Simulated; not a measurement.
# Zr8Zn16, r2SCAN: a self-consistent calculation at fixed positions

Program: an electronic-structure code (development build), plane waves with its own PAW datasets. The cell is disordered. It was generated, and needn't be a real material.

## Input

Lengths are in Å, energies in eV and positions fractional. Keys for the starting density, mixing and convergence are left out.

```yaml
crystal:
  lattice:
    - [7.770464, -0.967547, 0.317428]
    - [0.950092, 6.87934, -1.385751]
    - [0.785687, 0.274452, 7.097042]
  atoms:
    - { symbol: Zr, position: [0.934304, 0.500983, 0.70024] }
    - { symbol: Zr, position: [0.663897, 0.126406, 0.937231] }
    - { symbol: Zr, position: [0.247153, 0.404158, 0.429813] }
    - { symbol: Zr, position: [0.438222, 0.455553, 0.06178] }
    - { symbol: Zr, position: [0.270436, 0.010124, 0.241603] }
    - { symbol: Zr, position: [0.510743, 0.745524, 0.356964] }
    - { symbol: Zr, position: [0.18385, 0.799077, 0.606907] }
    - { symbol: Zr, position: [0.547005, 0.55984, 0.688744] }
    - { symbol: Zn, position: [0.311017, 0.775924, 0.924802] }
    - { symbol: Zn, position: [0.172209, 0.244526, 0.019041] }
    - { symbol: Zn, position: [0.957434, 0.032108, 0.07476] }
    - { symbol: Zn, position: [0.197201, 0.167267, 0.690656] }
    - { symbol: Zn, position: [0.753395, 0.30706, 0.476809] }
    - { symbol: Zn, position: [0.745024, 0.999238, 0.36335] }
    - { symbol: Zn, position: [0.766876, 0.786705, 0.089721] }
    - { symbol: Zn, position: [0.489799, 0.202684, 0.614202] }
    - { symbol: Zn, position: [0.881575, 0.862156, 0.797447] }
    - { symbol: Zn, position: [0.777088, 0.462479, 0.039502] }
    - { symbol: Zn, position: [0.539911, 0.221238, 0.294304] }
    - { symbol: Zn, position: [0.797301, 0.739039, 0.508382] }
    - { symbol: Zn, position: [0.994529, 0.12199, 0.486623] }
    - { symbol: Zn, position: [0.228451, 0.477111, 0.81684] }
    - { symbol: Zn, position: [0.492959, 0.915877, 0.707867] }
    - { symbol: Zn, position: [0.050668, 0.733161, 0.146622] }
kpoints:
  mp_grid: { grid: [3, 3, 3], shift: [0.5, 0.5, 0.0] }
magnetization:
  spin_polarized: false
scf:
  occupations: { method: gaussian, width: 0.0734 }
  lower_state_search: "off"
hamiltonian:
  pseudopotentials: { kind: paw }
  xc: r2scan
basis:
  ecutwfc: 500
```

## Result

- Free energy: -86759.1749 eV per cell, -3614.9656 eV per atom (its zero depends on the PAW datasets)
- Energy extrapolated to zero smearing: -86759.1516 eV per cell
- Valence electrons: 288
- k-points at the start of the run: 14
- Spin: not polarised

Electrons near each atom are the smooth valence density's integral over a sphere (radii in Å: Zr 1.40, Zn 1.40). The spheres may overlap, only waves up to 11 Å⁻¹ are summed, and the values aren't ionic charges.

| Atom | Electrons |
|---|---|
| Zr 1 | 10.37 |
| Zr 2 | 10.24 |
| Zr 3 | 10.30 |
| Zr 4 | 10.39 |
| Zr 5 | 10.28 |
| Zr 6 | 10.41 |
| Zr 7 | 10.32 |
| Zr 8 | 10.44 |
| Zn 9 | 11.85 |
| Zn 10 | 11.68 |
| Zn 11 | 11.77 |
| Zn 12 | 11.86 |
| Zn 13 | 11.93 |
| Zn 14 | 12.04 |
| Zn 15 | 11.96 |
| Zn 16 | 11.97 |
| Zn 17 | 11.98 |
| Zn 18 | 11.59 |
| Zn 19 | 11.99 |
| Zn 20 | 11.71 |
| Zn 21 | 11.73 |
| Zn 22 | 12.09 |
| Zn 23 | 11.97 |
| Zn 24 | 11.39 |

Long-wave Fourier components of the smooth valence density, as the integral over the cell of the density times exp(-iG·r), in electrons:

| h k l | d, Å | Re | Im |
|---|---|---|---|
| 1 0 0 | 7.752 | -3.03 | 4.67 |
| 0 1 0 | 7.007 | 16.5 | -1.48 |
| 0 0 1 | 6.996 | -4.68 | 12.4 |
| 1 0 1 | 5.620 | 28.3 | -8.25 |
| 0 1 -1 | 5.353 | -2.27 | 26.5 |
| 1 1 0 | 5.268 | -1.62 | 18.0 |
| 1 -1 0 | 5.132 | 21.6 | -1.37 |
| 1 0 -1 | 4.852 | -5.10 | -8.76 |
| 0 1 1 | 4.628 | -12.8 | -0.81 |
| 1 -1 1 | 4.608 | 2.18 | -9.74 |
| 1 1 -1 | 4.226 | -0.36 | 18.3 |
| 1 1 1 | 4.190 | 14.0 | -6.75 |
| 2 0 0 | 3.876 | -19.9 | 2.46 |
| 1 -1 -1 | 3.787 | 13.1 | 6.49 |

This state isn't known to be the ground state.
